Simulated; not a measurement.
# Cl12OsRu3, a composed functional: a self-consistent calculation at fixed positions

Program: an electronic-structure code (development build), plane waves with its own PAW datasets. The cell is a crystal's, with a point defect. It was generated, and needn't be a real material.

## Input

Lengths are in Å, energies in eV and positions fractional. Keys for the starting density, mixing and convergence are left out.

```yaml
crystal:
  lattice:
    - [5.923618, -0.134863, 0.001981]
    - [-3.078604, 5.475615, -0.049315]
    - [0.003657, -0.103001, 11.520651]
  atoms:
    - { symbol: Cl, position: [0.301117, 0.012366, 0.137584] }
    - { symbol: Cl, position: [0.286299, 0.985902, 0.620958] }
    - { symbol: Cl, position: [0.320197, 0.310442, 0.377771] }
    - { symbol: Cl, position: [0.311369, 0.322074, 0.872529] }
    - { symbol: Cl, position: [0.029566, 0.336172, 0.140578] }
    - { symbol: Cl, position: [0.008085, 0.305508, 0.631508] }
    - { symbol: Cl, position: [0.709364, 0.007594, 0.368971] }
    - { symbol: Cl, position: [0.712596, 0.007833, 0.87294] }
    - { symbol: Cl, position: [0.688875, 0.700524, 0.121185] }
    - { symbol: Cl, position: [0.684222, 0.67343, 0.616327] }
    - { symbol: Cl, position: [0.014982, 0.682601, 0.376572] }
    - { symbol: Cl, position: [0.994947, 0.691324, 0.875872] }
    - { symbol: Os, position: [0.995486, 0.982914, 0.994804], spin: 2.0 }
    - { symbol: Ru, position: [0.99886, 0.005636, 0.493956], spin: -2.0 }
    - { symbol: Ru, position: [0.985522, 0.997031, 0.240343], spin: -2.0 }
    - { symbol: Ru, position: [0.019812, 0.031311, 0.754542], spin: -2.0 }
kpoints:
  mp_grid: { grid: [4, 4, 2], shift: [0.0, 0.0, 0.5] }
magnetization:
  spin_polarized: true
scf:
  occupations: { method: fermi_dirac, width: 0.0278 }
hamiltonian:
  pseudopotentials: { kind: paw }
  xc: { exchange: r2scan, correlation: pbe }
basis:
  ecutwfc: 500
```

## Result

- Free energy: -42079.4887 eV per cell, -2629.9680 eV per atom (its zero depends on the PAW datasets)
- Energy extrapolated to zero smearing: -42079.4865 eV per cell
- Valence electrons: 148
- k-points at the start of the run: 16
- Spin: collinear
- Total spin moment of the cell: about 0.0 μB

Electrons near each atom are the smooth valence density's integral over a sphere (radii in Å: Cl 1.28, Os 1.40, Ru 1.40). The spheres may overlap, only waves up to 11 Å⁻¹ are summed, and the values aren't ionic charges. The spin moments are the program's own, from other spheres that don't overlap.

| Atom | Electrons | Spin moment, μB |
|---|---|---|
| Cl 1 | 6.43 | 0.04 |
| Cl 2 | 6.35 | -0.02 |
| Cl 3 | 6.27 | -0.03 |
| Cl 4 | 6.36 | 0.03 |
| Cl 5 | 6.24 | 0.00 |
| Cl 6 | 6.31 | 0.01 |
| Cl 7 | 6.43 | -0.06 |
| Cl 8 | 6.45 | 0.08 |
| Cl 9 | 6.40 | 0.01 |
| Cl 10 | 6.22 | -0.02 |
| Cl 11 | 6.20 | 0.00 |
| Cl 12 | 6.32 | 0.03 |
| Os 13 | 14.93 | 0.39 |
| Ru 14 | 15.20 | -0.67 |
| Ru 15 | 15.47 | -0.14 |
| Ru 16 | 15.41 | 0.29 |

Long-wave Fourier components of the smooth valence density, as its integral over the cell times exp(-iG·r), in electrons:

| h k l | d, Å | Re | Im |
|---|---|---|---|
| 0 0 1 | 11.519 | 0.23 | -0.90 |
| 0 0 2 | 5.760 | -1.90 | 1.20 |
| 0 1 0 | 5.404 | 57.0 | -1.57 |
| 1 -1 0 | 5.291 | 60.3 | 1.88 |
| 1 0 0 | 5.097 | 59.4 | -1.46 |
| 0 1 -1 | 4.926 | -1.76 | 2.64 |
| 0 1 1 | 4.859 | 3.10 | 1.35 |
| 1 -1 1 | 4.824 | 1.57 | 0.34 |
| 1 -1 -1 | 4.792 | 1.36 | -1.35 |
| 1 0 -1 | 4.676 | -1.02 | 0.50 |
| 1 0 1 | 4.647 | 2.60 | 1.18 |
| 0 1 -2 | 3.976 | -1.75 | 3.83 |
| 1 -1 2 | 3.914 | 0.50 | -3.52 |
| 0 1 2 | 3.906 | -0.28 | 5.91 |

This state isn't known to be the ground state.
